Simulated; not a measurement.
# Ba3O8P, PBE: a self-consistent calculation at fixed positions

Program: an electronic-structure code (development build), plane waves with its own PAW datasets. The cell is a crystal's, with a point defect. It was generated, and needn't be a real material.

## Input

Lengths are in Å, energies in eV and positions fractional. Keys for the starting density, mixing and convergence are left out.

```yaml
crystal:
  lattice:
    - [2.025511, -5.234659, 0.016542]
    - [1.956697, -2.231714, -4.68652]
    - [5.635244, 5.226347, 0.090474]
  atoms:
    - { symbol: Ba, position: [0.415657, 0.79145, 0.62249] }
    - { symbol: Ba, position: [0.584463, 0.201484, 0.373697] }
    - { symbol: O, position: [0.68201, 0.652566, 0.007217] }
    - { symbol: O, position: [0.323212, 0.337714, 0.987852] }
    - { symbol: Ba, position: [0.98537, 0.007246, 0.997152] }
    - { symbol: O, position: [0.026769, 0.254835, 0.310891] }
    - { symbol: O, position: [0.031769, 0.714257, 0.311053] }
    - { symbol: O, position: [0.577416, 0.71044, 0.319918] }
    - { symbol: O, position: [0.971512, 0.740564, 0.686604] }
    - { symbol: O, position: [0.434968, 0.285284, 0.692099] }
    - { symbol: O, position: [0.97771, 0.282435, 0.692478] }
    - { symbol: P, position: [0.176058, 0.406009, 0.768029] }
kpoints:
  mp_grid: { grid: [4, 4, 3], shift: [0.5, 0.5, 0.5] }
magnetization:
  spin_polarized: false
scf:
  occupations: { method: fermi_dirac }
  lower_state_search: "off"
hamiltonian:
  pseudopotentials: { kind: paw }
  xc: pbe
basis:
  ecutwfc: 420
```

## Result

- Free energy: -23144.1641 eV per cell, -1928.6803 eV per atom (its zero depends on the PAW datasets)
- Energy extrapolated to zero smearing: -23143.9455 eV per cell
- Valence electrons: 83
- k-points at the start of the run: 24
- Spin: not polarised

Electrons near each atom are the smooth valence density's integral over a sphere (radii in Å: Ba 1.40, O 0.95, P 1.39). The spheres may overlap, only waves up to 11 Å⁻¹ are summed, and the values aren't ionic charges.

| Atom | Electrons |
|---|---|
| Ba 1 | 7.40 |
| Ba 2 | 7.38 |
| O 3 | 5.24 |
| O 4 | 5.84 |
| Ba 5 | 7.35 |
| O 6 | 5.29 |
| O 7 | 5.30 |
| O 8 | 5.29 |
| O 9 | 5.82 |
| O 10 | 5.84 |
| O 11 | 5.91 |
| P 12 | 9.41 |

Long-wave Fourier components of the smooth valence density, as its integral over the cell times exp(-iG·r), in electrons:

| h k l | d, Å | Re | Im |
|---|---|---|---|
| 0 0 1 | 7.000 | -4.45 | 4.32 |
| 1 0 -1 | 4.725 | -3.46 | -1.19 |
| 0 1 0 | 4.708 | -4.18 | -2.28 |
| 1 1 0 | 4.692 | -4.19 | 1.95 |
| 1 0 0 | 4.428 | 3.83 | -1.86 |
| 1 1 -1 | 4.416 | 3.22 | 3.06 |
| 0 1 1 | 4.325 | 3.03 | -3.72 |
| 0 1 -1 | 3.590 | -5.16 | 0.77 |
| 1 0 -2 | 3.549 | -4.63 | 2.48 |
| 1 1 1 | 3.527 | -4.48 | -1.42 |
| 0 0 2 | 3.500 | -8.60 | 1.25 |
| 1 1 -2 | 3.195 | 5.61 | -0.70 |
| 1 0 1 | 3.194 | 6.58 | 0.76 |
| 0 1 2 | 3.122 | 5.45 | 1.24 |

This state isn't known to be the ground state.
